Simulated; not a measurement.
# Cr2F8Sr2, r2SCAN: a self-consistent calculation at fixed positions

Program: an electronic-structure code (development build), plane waves with its own PAW datasets. The cell matches entry 1539545 of the Crystallography Open Database, at 0.986 times its volume per atom.

## Input

Lengths are in Å, energies in eV and positions fractional. Keys for the starting density, mixing and convergence are left out.

```yaml
crystal:
  lattice:
    - [0.0, 5.6456, 0.0]
    - [5.6456, 0.0, 0.0]
    - [2.8228, 2.8228, -5.433629]
  atoms:
    - { symbol: Cr, position: [0.0, 0.0, 0.0] }
    - { symbol: Cr, position: [0.5, 0.5, 0.0] }
    - { symbol: F, position: [0.4424, 0.4424, 0.7524] }
    - { symbol: F, position: [0.5576, 0.1948, 0.2476] }
    - { symbol: F, position: [0.8052, 0.8052, 0.7524] }
    - { symbol: F, position: [0.1948, 0.5576, 0.2476] }
    - { symbol: F, position: [0.9424, 0.3052, 0.7524] }
    - { symbol: F, position: [0.0576, 0.0576, 0.2476] }
    - { symbol: F, position: [0.3052, 0.9424, 0.7524] }
    - { symbol: F, position: [0.6948, 0.6948, 0.2476] }
    - { symbol: Sr, position: [0.75, 0.25, 0.5] }
    - { symbol: Sr, position: [0.25, 0.75, 0.5] }
kpoints:
  mp_grid: { grid: [4, 4, 4], shift: [0.0, 0.0, 0.5] }
magnetization:
  spin_polarized: false
scf:
  occupations: { method: fermi_dirac, width: 0.0637 }
  lower_state_search: "off"
hamiltonian:
  pseudopotentials: { kind: paw }
  xc: r2scan
basis:
  ecutwfc: 500
```

## Result

- Free energy: -20365.1873 eV per cell, -1697.0989 eV per atom (its zero depends on the PAW datasets)
- Energy extrapolated to zero smearing: -20365.1869 eV per cell
- Valence electrons: 104
- k-points at the start of the run: 11
- Spin: not polarised

Electrons near each atom are the smooth valence density's integral over a sphere (radii in Å: Cr 1.40, F 0.96, Sr 1.40). The spheres may overlap, only waves up to 11 Å⁻¹ are summed, and the values aren't ionic charges.

| Atom | Electrons |
|---|---|
| Cr 1 | 13.43 |
| Cr 2 | 13.43 |
| F 3 | 6.76 |
| F 4 | 6.76 |
| F 5 | 6.76 |
| F 6 | 6.76 |
| F 7 | 6.76 |
| F 8 | 6.76 |
| F 9 | 6.76 |
| F 10 | 6.76 |
| Sr 11 | 8.06 |
| Sr 12 | 8.06 |

Long-wave Fourier components of the smooth valence density, as its integral over the cell times exp(-iG·r), in electrons:

| h k l | d, Å | Re | Im |
|---|---|---|---|
| 0 0 1 | 5.434 | 9.94 | 0.00 |
| 1 1 1 | 3.992 | 18.0 | 0.00 |
| 1 -1 0 | 3.992 | 18.0 | 0.00 |
| 1 1 0 | 3.217 | 29.7 | 0.00 |
| 1 1 2 | 3.217 | 29.7 | 0.00 |
| 1 -1 1 | 3.217 | 29.7 | 0.00 |
| 1 -1 -1 | 3.217 | 29.7 | 0.00 |
| 0 2 1 | 2.823 | -1.16 | 0.00 |
| 2 0 1 | 2.823 | -1.16 | 0.00 |
| 0 0 2 | 2.717 | -15.8 | 0.00 |
| 0 2 0 | 2.505 | 8.78 | 0.00 |
| 0 2 2 | 2.505 | 8.78 | 0.00 |
| 2 0 0 | 2.505 | 8.78 | 0.00 |
| 2 0 2 | 2.505 | 8.78 | 0.00 |

This state isn't known to be the ground state.
